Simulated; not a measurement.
# PdCoO2, r2SCANh: a self-consistent calculation at fixed positions

Program: an electronic-structure code (development build), plane waves with its own PAW datasets. The cell is strained, with displaced atoms. It was generated, and needn't be a real material.

## Input

Lengths are in Å, energies in eV and positions fractional. Keys for the starting density, mixing and convergence are left out.

```yaml
crystal:
  lattice:
    - [1.382684, 2.342697, 0.12897]
    - [-1.416922, 2.362464, 0.024868]
    - [0.229497, -1.382321, 5.713938]
  atoms:
    - { symbol: Pd, position: [0.006024, 0.985727, 0.004531] }
    - { symbol: Co, position: [0.495719, 0.505005, 0.487105] }
    - { symbol: O, position: [0.152132, 0.117258, 0.330695] }
    - { symbol: O, position: [0.901201, 0.898093, 0.665285] }
kpoints:
  mp_grid: { grid: [5, 5, 2], shift: [0, 0, 0] }
magnetization:
  spin_polarized: false
scf:
  occupations: { method: fermi_dirac }
hamiltonian:
  pseudopotentials: { kind: paw }
  xc: r2scanh
basis:
  ecutwfc: 500
```

## Result

The hybrid ran on the mesh above. Its free energy and density were then corrected to a 7×7×3 mesh, by adding the change that an r2SCAN run showed between the two meshes.

- Free energy: -13251.1606 eV per cell, -3312.7901 eV per atom (its zero depends on the PAW datasets)
- Valence electrons: 47
- k-points at the start of the run: 26
- Spin: not polarised

Electrons near each atom are the smooth valence density's integral over a sphere (radii in Å: Pd 1.40, Co 1.39, O 0.95). The spheres may overlap, only waves up to 11 Å⁻¹ are summed, and the values aren't ionic charges.

| Atom | Electrons |
|---|---|
| Pd 1 | 17.73 |
| Co 2 | 18.61 |
| O 3 | 5.94 |
| O 4 | 5.85 |

Long-wave Fourier components of the smooth valence density, as its integral over the cell times exp(-iG·r), in electrons:

| h k l | d, Å | Re | Im |
|---|---|---|---|
| 0 0 1 | 5.744 | -5.02 | -1.74 |
| 0 0 2 | 2.872 | 19.0 | 1.19 |
| 1 0 0 | 2.392 | 3.49 | -1.53 |
| 0 1 0 | 2.386 | 4.02 | 0.89 |
| 0 1 -1 | 2.349 | 21.0 | -0.21 |
| 1 1 -1 | 2.307 | 3.94 | 0.31 |
| 1 1 0 | 2.305 | 20.3 | 0.25 |
| 1 0 -1 | 2.240 | 20.8 | -0.98 |
| 1 0 1 | 2.177 | 12.1 | 1.57 |
| 0 1 1 | 2.082 | 11.7 | 1.18 |
| 0 1 -2 | 2.011 | -7.74 | 3.38 |
| 1 1 -2 | 2.007 | 11.5 | 0.55 |
| 1 1 1 | 2.003 | -7.50 | 0.55 |
| 0 0 3 | 1.915 | 3.89 | -2.64 |

This state isn't known to be the ground state.
